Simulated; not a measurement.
# PdSn3, a composed functional: a self-consistent calculation at fixed positions

Program: an electronic-structure code (development build), plane waves with its own PAW datasets. The cell is a known structure type with other elements put in, then strained and with its atoms displaced. It was generated, and needn't be a real material.

## Input

Lengths are in Å, energies in eV and positions fractional. Keys for the starting density, mixing and convergence are left out.

```yaml
crystal:
  lattice:
    - [4.617454, -0.050395, 0.07951]
    - [-0.050395, 4.356028, -0.138093]
    - [0.07951, -0.138093, 4.669732]
  atoms:
    - { symbol: Pd, position: [0.011216, 0.994304, 0.995984] }
    - { symbol: Sn, position: [0.000242, 0.517024, 0.499077] }
    - { symbol: Sn, position: [0.503622, 0.985778, 0.502569] }
    - { symbol: Sn, position: [0.501841, 0.512342, 0.009953] }
kpoints:
  mp_grid: { grid: [4, 4, 4], shift: [0.5, 0.0, 0.0] }
magnetization:
  spin_polarized: false
scf:
  occupations: { method: fermi_dirac }
  lower_state_search: "off"
hamiltonian:
  pseudopotentials: { kind: paw }
  xc:
    exchange: { pbe: { weight: 1.0, kappa: 0.561, mu: 0.2528 } }
    correlation: pbe
basis:
  ecutwfc: 420
```

## Result

- Free energy: -25118.9428 eV per cell, -6279.7357 eV per atom (its zero depends on the PAW datasets)
- Energy extrapolated to zero smearing: -25118.9099 eV per cell
- Valence electrons: 60
- k-points at the start of the run: 32
- Spin: not polarised

Electrons near each atom are the smooth valence density's integral over a sphere (radii in Å: Pd 1.40, Sn 1.40). The spheres may overlap, only waves up to 11 Å⁻¹ are summed, and the values aren't ionic charges.

| Atom | Electrons |
|---|---|
| Pd 1 | 17.10 |
| Sn 2 | 12.18 |
| Sn 3 | 12.20 |
| Sn 4 | 12.17 |

Long-wave Fourier components of the smooth valence density, as its integral over the cell times exp(-iG·r), in electrons:

| h k l | d, Å | Re | Im |
|---|---|---|---|
| 0 0 1 | 4.661 | 4.07 | -0.18 |
| 1 0 0 | 4.615 | 4.05 | -0.69 |
| 0 1 0 | 4.349 | 4.12 | 3.38 |
| 1 0 1 | 3.335 | 3.78 | -0.30 |
| 0 1 -1 | 3.281 | 3.73 | -1.63 |
| 1 0 -1 | 3.226 | 3.67 | -1.62 |
| 1 -1 0 | 3.199 | 3.71 | -0.69 |
| 1 1 0 | 3.132 | 3.68 | -0.82 |
| 0 1 1 | 3.088 | 3.66 | 0.46 |
| 1 -1 1 | 2.725 | 32.9 | -0.98 |
| 1 1 -1 | 2.626 | 31.8 | -1.03 |
| 1 1 1 | 2.575 | 31.1 | -1.51 |
| 1 -1 -1 | 2.558 | 30.8 | -0.43 |
| 0 0 2 | 2.330 | 28.0 | -0.44 |

This state isn't known to be the ground state.
